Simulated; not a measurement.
# Ca2Na2C3O8, PBE: a self-consistent calculation at fixed positions

Program: an electronic-structure code (development build), plane waves with its own PAW datasets. The cell is a crystal's, with a point defect. It was generated, and needn't be a real material.

## Input

Lengths are in Å, energies in eV and positions fractional. Keys for the starting density, mixing and convergence are left out.

```yaml
crystal:
  lattice:
    - [-4.911148, 0.004763, 0.000565]
    - [0.004905, -5.427303, 3.51098]
    - [-0.005717, 5.416231, 3.493796]
  atoms:
    - { symbol: Ca, position: [0.519892, 0.788941, 0.222071] }
    - { symbol: Ca, position: [0.515151, 0.206235, 0.770149] }
    - { symbol: Na, position: [0.014661, 0.92146, 0.920041] }
    - { symbol: Na, position: [0.503161, 0.605516, 0.616148] }
    - { symbol: C, position: [0.002325, 0.877119, 0.457149] }
    - { symbol: C, position: [0.007777, 0.462784, 0.877298] }
    - { symbol: O, position: [0.980836, 0.861495, 0.272393] }
    - { symbol: O, position: [0.023576, 0.277045, 0.8782] }
    - { symbol: O, position: [0.757798, 0.872401, 0.56174] }
    - { symbol: O, position: [0.216727, 0.578696, 0.87996] }
    - { symbol: O, position: [0.786326, 0.558281, 0.873973] }
    - { symbol: C, position: [0.49619, 0.226659, 0.224687] }
    - { symbol: O, position: [0.498972, 0.047344, 0.045738] }
    - { symbol: O, position: [0.489196, 0.197537, 0.4237] }
    - { symbol: O, position: [0.489957, 0.404923, 0.225701] }
kpoints:
  mp_grid: { grid: [4, 3, 3], shift: [0.5, 0.0, 0.5] }
magnetization:
  spin_polarized: false
scf:
  occupations: { method: fermi_dirac }
  lower_state_search: "off"
hamiltonian:
  pseudopotentials: { kind: paw }
  xc: pbe
basis:
  ecutwfc: 420
```

## Result

- Free energy: -11905.6239 eV per cell, -793.7083 eV per atom (its zero depends on the PAW datasets)
- Energy extrapolated to zero smearing: -11905.6239 eV per cell
- Valence electrons: 98
- k-points at the start of the run: 18
- Spin: not polarised

Electrons near each atom are the smooth valence density's integral over a sphere (radii in Å: Ca 1.40, Na 1.40, C 1.06, O 0.95). The spheres may overlap, only waves up to 11 Å⁻¹ are summed, and the values aren't ionic charges.

| Atom | Electrons |
|---|---|
| Ca 1 | 8.57 |
| Ca 2 | 8.57 |
| Na 3 | 8.33 |
| Na 4 | 8.49 |
| C 5 | 5.39 |
| C 6 | 6.57 |
| O 7 | 6.16 |
| O 8 | 6.10 |
| O 9 | 5.89 |
| O 10 | 6.04 |
| O 11 | 6.06 |
| C 12 | 6.48 |
| O 13 | 6.05 |
| O 14 | 5.90 |
| O 15 | 6.20 |

Long-wave Fourier components of the smooth valence density, as its integral over the cell times exp(-iG·r), in electrons:

| h k l | d, Å | Re | Im |
|---|---|---|---|
| 0 1 0 | 5.892 | 3.67 | 4.68 |
| 0 0 1 | 5.875 | 10.4 | 6.23 |
| 0 1 -1 | 5.422 | -7.71 | 5.85 |
| 1 0 0 | 4.911 | -15.1 | 5.27 |
| 1 -1 0 | 3.774 | 10.8 | -8.23 |
| 1 1 0 | 3.771 | 1.36 | 15.4 |
| 1 0 1 | 3.770 | 10.7 | 5.45 |
| 1 0 -1 | 3.766 | 12.7 | -16.6 |
| 1 -1 1 | 3.643 | -15.7 | -4.34 |
| 1 1 -1 | 3.636 | -7.77 | -3.64 |
| 0 1 1 | 3.502 | 2.26 | -14.1 |
| 0 2 -1 | 3.216 | -5.61 | -7.11 |
| 0 1 -2 | 3.208 | 0.18 | 5.36 |
| 0 2 0 | 2.946 | -1.95 | 3.89 |

This state isn't known to be the ground state.
